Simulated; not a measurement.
# CrF2H, HSE06: a self-consistent calculation at fixed positions

Program: an electronic-structure code (development build), plane waves with its own PAW datasets. The cell is a known structure type with other elements put in, at an estimated volume. It was generated, and needn't be a real material.

## Input

Lengths are in Å, energies in eV and positions fractional. Keys for the starting density, mixing and convergence are left out.

```yaml
crystal:
  lattice:
    - [3.168027, 0.0, 0.0]
    - [-1.584013, 2.743596, 0.0]
    - [0.0, -1.829061, 4.768841]
  atoms:
    - { symbol: Cr, position: [0.0, 0.0, 0.0] }
    - { symbol: F, position: [0.6, 0.2, 0.8] }
    - { symbol: F, position: [0.4091, 0.8182, 0.2273] }
    - { symbol: H, position: [0.4868, 0.9736, 0.4604] }
kpoints:
  mp_grid: { grid: [4, 4, 2], shift: [0, 0, 0] }
magnetization:
  spin_polarized: false
scf:
  occupations: { method: fermi_dirac, width: 0.0341 }
hamiltonian:
  pseudopotentials: { kind: paw }
  xc: hse06
basis:
  ecutwfc: 420
```

## Result

The hybrid ran on the mesh above. Its free energy and density were then corrected to a 7×7×4 mesh, by adding the change that a PBE run showed between the two meshes.

- Free energy: -5004.3736 eV per cell, -1251.0934 eV per atom (its zero depends on the PAW datasets)
- Valence electrons: 29
- k-points at the start of the run: 14
- Spin: not polarised

Electrons near each atom are the smooth valence density's integral over a sphere (radii in Å: Cr 1.40, F 0.96, H 0.66). The spheres may overlap, only waves up to 11 Å⁻¹ are summed, and the values aren't ionic charges.

| Atom | Electrons |
|---|---|
| Cr 1 | 13.49 |
| F 2 | 6.79 |
| F 3 | 6.83 |
| H 4 | 0.67 |

Long-wave Fourier components of the smooth valence density, as its integral over the cell times exp(-iG·r), in electrons:

| h k l | d, Å | Re | Im |
|---|---|---|---|
| 0 0 1 | 4.769 | 13.8 | -0.34 |
| 0 1 -1 | 2.695 | 0.02 | -0.23 |
| 1 0 0 | 2.695 | 0.05 | 0.24 |
| 1 -1 0 | 2.695 | 0.05 | -0.24 |
| 1 0 -1 | 2.562 | 12.4 | 0.19 |
| 1 -1 1 | 2.562 | 12.4 | -0.19 |
| 0 1 0 | 2.562 | 12.5 | -0.20 |
| 0 0 2 | 2.384 | -0.06 | 1.62 |
| 0 1 -2 | 2.177 | 1.23 | -0.82 |
| 1 0 1 | 2.177 | 1.33 | 0.82 |
| 1 -1 -1 | 2.177 | 1.33 | -0.82 |
| 0 1 1 | 1.980 | 14.2 | -1.26 |
| 1 0 -2 | 1.980 | 14.0 | 1.25 |
| 1 -1 2 | 1.980 | 14.0 | -1.25 |

A later search on this cell and these settings reached a state 49 meV per atom lower, so the state above isn't the ground state.
